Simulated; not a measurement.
# Si2Sc2F2, BLYP: a self-consistent calculation at fixed positions

Program: an electronic-structure code (development build), plane waves with its own PAW datasets. The cell is a known structure type with other elements put in, then strained and with its atoms displaced. It was generated, and needn't be a real material.

## Input

Lengths are in Å, energies in eV and positions fractional. Keys for the starting density, mixing and convergence are left out.

```yaml
crystal:
  lattice:
    - [3.246233, 0.116555, -0.027689]
    - [0.116555, 3.083283, 0.022285]
    - [-0.071735, 0.057737, 8.205436]
  atoms:
    - { symbol: Si, position: [0.970112, 0.970412, 0.011975] }
    - { symbol: Si, position: [0.455261, 0.524961, 0.029252] }
    - { symbol: Sc, position: [0.968665, 0.481181, 0.226639] }
    - { symbol: Sc, position: [0.507432, 0.93273, 0.751126] }
    - { symbol: F, position: [0.946446, 0.44916, 0.655287] }
    - { symbol: F, position: [0.526877, 0.955025, 0.350725] }
kpoints:
  mp_grid: { grid: [6, 6, 3], shift: [0.0, 0.5, 0.0] }
magnetization:
  spin_polarized: false
scf:
  occupations: { method: fermi_dirac, width: 0.0178 }
  lower_state_search: "off"
hamiltonian:
  pseudopotentials: { kind: paw }
  xc: blyp
basis:
  ecutwfc: 420
```

## Result

- Free energy: -7184.8615 eV per cell, -1197.4769 eV per atom (its zero depends on the PAW datasets)
- Energy extrapolated to zero smearing: -7184.8604 eV per cell
- Valence electrons: 44
- k-points at the start of the run: 54
- Spin: not polarised

Electrons near each atom are the smooth valence density's integral over a sphere (radii in Å: Si 1.40, Sc 1.40, F 0.96). The spheres may overlap, only waves up to 11 Å⁻¹ are summed, and the values aren't ionic charges.

| Atom | Electrons |
|---|---|
| Si 1 | 4.64 |
| Si 2 | 4.67 |
| Sc 3 | 10.35 |
| Sc 4 | 9.76 |
| F 5 | 6.71 |
| F 6 | 6.69 |

Long-wave Fourier components of the smooth valence density, as its integral over the cell times exp(-iG·r), in electrons:

| h k l | d, Å | Re | Im |
|---|---|---|---|
| 0 0 1 | 8.204 | 0.64 | -0.70 |
| 0 0 2 | 4.102 | -15.5 | -3.09 |
| 1 0 0 | 3.239 | -0.27 | 4.42 |
| 0 1 0 | 3.077 | -0.57 | 2.21 |
| 1 0 -1 | 3.032 | 1.12 | 2.45 |
| 1 0 1 | 2.994 | 1.41 | -5.39 |
| 0 1 1 | 2.895 | -1.71 | 3.97 |
| 0 1 -1 | 2.867 | -0.49 | -3.10 |
| 0 0 3 | 2.735 | 8.50 | -1.88 |
| 1 0 -2 | 2.565 | -0.88 | 8.57 |
| 1 0 2 | 2.520 | 1.11 | -12.9 |
| 0 1 2 | 2.479 | -2.34 | 9.48 |
| 0 1 -2 | 2.444 | 3.43 | -11.7 |
| 1 1 0 | 2.318 | -16.7 | -6.47 |

This state isn't known to be the ground state.
